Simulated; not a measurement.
# Si2Gd, PBE: a self-consistent calculation at fixed positions

Program: an electronic-structure code (development build), plane waves with its own PAW datasets. The cell is a known structure type with other elements put in, at an estimated volume. It was generated, and needn't be a real material.

## Input

Lengths are in Å, energies in eV and positions fractional. Keys for the starting density, mixing and convergence are left out.

```yaml
crystal:
  lattice:
    - [1.864189, 3.228865, 0.0]
    - [-1.864189, 3.228865, 0.0]
    - [0.0, 0.0, 4.426815]
  atoms:
    - { symbol: Si, position: [0.3333, 0.3334, 0.5] }
    - { symbol: Si, position: [0.6666, 0.6667, 0.5] }
    - { symbol: Gd, position: [0.0, 0.0, 0.0] }
kpoints:
  mp_grid: { grid: [6, 6, 4], shift: [0.0, 0.0, 0.5] }
magnetization:
  spin_polarized: false
scf:
  occupations: { method: fermi_dirac }
  lower_state_search: "off"
hamiltonian:
  pseudopotentials: { kind: paw }
  xc: pbe
basis:
  ecutwfc: 420
```

## Result

- Free energy: -10598.1985 eV per cell, -3532.7328 eV per atom (its zero depends on the PAW datasets)
- Energy extrapolated to zero smearing: -10597.8338 eV per cell
- Valence electrons: 26
- k-points at the start of the run: 26
- Spin: not polarised

Electrons near each atom are the smooth valence density's integral over a sphere (radii in Å: Si 1.40, Gd 1.40). The spheres may overlap, only waves up to 11 Å⁻¹ are summed, and the values aren't ionic charges.

| Atom | Electrons |
|---|---|
| Si 1 | 4.06 |
| Si 2 | 4.06 |
| Gd 3 | 15.97 |

Long-wave Fourier components of the smooth valence density, as its integral over the cell times exp(-iG·r), in electrons:

| h k l | d, Å | Re | Im |
|---|---|---|---|
| 0 0 1 | 4.427 | 9.13 | 0.00 |
| 0 1 0 | 3.229 | 9.81 | 0.00 |
| 1 0 0 | 3.229 | 9.81 | 0.00 |
| 1 1 0 | 3.229 | 9.81 | 0.00 |
| 0 1 1 | 2.609 | 9.91 | 0.00 |
| 0 1 -1 | 2.609 | 9.91 | 0.00 |
| 1 0 1 | 2.609 | 9.91 | 0.00 |
| 1 0 -1 | 2.609 | 9.91 | 0.00 |
| 1 1 1 | 2.609 | 9.91 | 0.00 |
| 1 1 -1 | 2.609 | 9.91 | 0.00 |
| 0 0 2 | 2.213 | 8.08 | 0.00 |
| 1 -1 0 | 1.864 | 5.69 | 0.00 |
| 1 2 0 | 1.864 | 5.69 | 0.00 |
| 2 1 0 | 1.864 | 5.69 | 0.00 |

This state isn't known to be the ground state.
